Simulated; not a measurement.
# FeO3Sr, PBE: a self-consistent calculation at fixed positions

Program: an electronic-structure code (development build), plane waves with its own PAW datasets. The cell is a known structure type with other elements put in, then strained and with its atoms displaced. It was generated, and needn't be a real material.

## Input

Lengths are in Å, energies in eV and positions fractional. Keys for the starting density, mixing and convergence are left out.

```yaml
crystal:
  lattice:
    - [3.800169, 0.072313, -0.14193]
    - [0.072313, 3.829675, 0.140957]
    - [-0.14193, 0.140957, 3.942026]
  atoms:
    - { symbol: Fe, position: [0.515343, 0.511077, 0.504105] }
    - { symbol: O, position: [0.518813, 0.464465, 0.023619] }
    - { symbol: O, position: [0.99446, 0.487483, 0.464886] }
    - { symbol: O, position: [0.489151, 0.009847, 0.483605] }
    - { symbol: Sr, position: [0.980017, 0.031944, 0.99196] }
kpoints:
  mp_grid: { grid: [5, 5, 5], shift: [0.5, 0.0, 0.0] }
magnetization:
  spin_polarized: false
scf:
  occupations: { method: fermi_dirac }
  lower_state_search: "off"
hamiltonian:
  pseudopotentials: { kind: paw }
  xc: pbe
basis:
  ecutwfc: 420
```

## Result

- Free energy: -9728.0800 eV per cell, -1945.6160 eV per atom (its zero depends on the PAW datasets)
- Energy extrapolated to zero smearing: -9727.9553 eV per cell
- Valence electrons: 44
- k-points at the start of the run: 63
- Spin: not polarised

Electrons near each atom are the smooth valence density's integral over a sphere (radii in Å: Fe 1.40, O 0.95, Sr 1.40). The spheres may overlap, only waves up to 11 Å⁻¹ are summed, and the values aren't ionic charges.

| Atom | Electrons |
|---|---|
| Fe 1 | 16.69 |
| O 2 | 5.65 |
| O 3 | 5.66 |
| O 4 | 5.64 |
| Sr 5 | 8.12 |

Long-wave Fourier components of the smooth valence density, as the integral over the cell of the density times exp(-iG·r), in electrons:

| h k l | d, Å | Re | Im |
|---|---|---|---|
| 0 0 1 | 3.926 | -11.6 | -1.76 |
| 0 1 0 | 3.820 | -11.7 | -2.15 |
| 1 0 0 | 3.790 | -11.6 | 2.38 |
| 0 1 1 | 2.846 | 10.7 | -0.96 |
| 1 0 -1 | 2.836 | 10.9 | 0.08 |
| 1 1 0 | 2.749 | 10.5 | -2.17 |
| 0 1 -1 | 2.641 | 10.4 | -2.84 |
| 1 -1 0 | 2.636 | 9.83 | -0.74 |
| 1 0 1 | 2.630 | 10.3 | 0.13 |
| 1 -1 -1 | 2.302 | 4.12 | -0.68 |
| 1 1 -1 | 2.253 | 4.13 | 1.12 |
| 1 1 1 | 2.251 | 4.15 | 3.12 |
| 1 -1 1 | 2.090 | 2.74 | 1.18 |
| 0 0 2 | 1.963 | 18.6 | 0.76 |

This state isn't known to be the ground state. Spin polarisation was switched off, and a magnetic state may lie much lower.
